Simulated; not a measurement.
# Ru2LaSi2, a composed functional: a self-consistent calculation at fixed positions

Program: an electronic-structure code (development build), plane waves with its own PAW datasets. The cell is a known structure type with other elements put in, at an estimated volume. It was generated, and needn't be a real material.

## Input

Lengths are in Å, energies in eV and positions fractional. Keys for the starting density, mixing and convergence are left out.

```yaml
crystal:
  lattice:
    - [0.0, 4.27982, 0.0]
    - [4.27982, 0.0, 0.0]
    - [2.13991, 2.13991, -4.928899]
  atoms:
    - { symbol: Ru, position: [0.75, 0.25, 0.5] }
    - { symbol: Ru, position: [0.25, 0.75, 0.5] }
    - { symbol: La, position: [0.0, 0.0, 0.0] }
    - { symbol: Si, position: [0.371, 0.371, 0.258] }
    - { symbol: Si, position: [0.629, 0.629, 0.742] }
kpoints:
  mp_grid: { grid: [3, 3, 2], shift: [0, 0, 0] }
magnetization:
  spin_polarized: false
scf:
  occupations: { method: fermi_dirac }
hamiltonian:
  pseudopotentials: { kind: paw }
  xc:
    exchange: pbe
    correlation: pbe
    exx: [{ coeff: 0.352, omega: 0.726 }, { coeff: 0.035 }]
basis:
  ecutwfc: 420
```

## Result

The hybrid ran on the mesh above. Its free energy and density were then corrected to a 5×5×4 mesh, by adding the change that a PBE run showed between the two meshes.

- Free energy: -19296.2712 eV per cell, -3859.2542 eV per atom (its zero depends on the PAW datasets)
- Valence electrons: 51
- k-points at the start of the run: 8
- Spin: not polarised

Electrons near each atom are the smooth valence density's integral over a sphere (radii in Å: Ru 1.40, La 1.40, Si 1.40). The spheres may overlap, only waves up to 11 Å⁻¹ are summed, and the values aren't ionic charges.

| Atom | Electrons |
|---|---|
| Ru 1 | 15.34 |
| Ru 2 | 15.34 |
| La 3 | 8.18 |
| Si 4 | 3.74 |
| Si 5 | 3.74 |

Long-wave Fourier components of the smooth valence density, as its integral over the cell times exp(-iG·r), in electrons:

| h k l | d, Å | Re | Im |
|---|---|---|---|
| 0 0 1 | 4.929 | -19.5 | 0.00 |
| 0 1 0 | 3.926 | 3.20 | 0.00 |
| 0 1 1 | 3.926 | 3.20 | 0.00 |
| 1 0 0 | 3.926 | 3.20 | 0.00 |
| 1 0 1 | 3.926 | 3.20 | 0.00 |
| 1 1 1 | 3.026 | -13.3 | 0.00 |
| 1 -1 0 | 3.026 | -13.3 | 0.00 |
| 0 1 2 | 2.606 | 4.00 | 0.00 |
| 0 1 -1 | 2.606 | 4.00 | 0.00 |
| 1 0 2 | 2.606 | 4.00 | 0.00 |
| 1 0 -1 | 2.606 | 4.00 | 0.00 |
| 1 1 0 | 2.579 | 19.3 | 0.00 |
| 1 1 2 | 2.579 | 19.3 | 0.00 |
| 1 -1 1 | 2.579 | 19.3 | 0.00 |

This state isn't known to be the ground state.
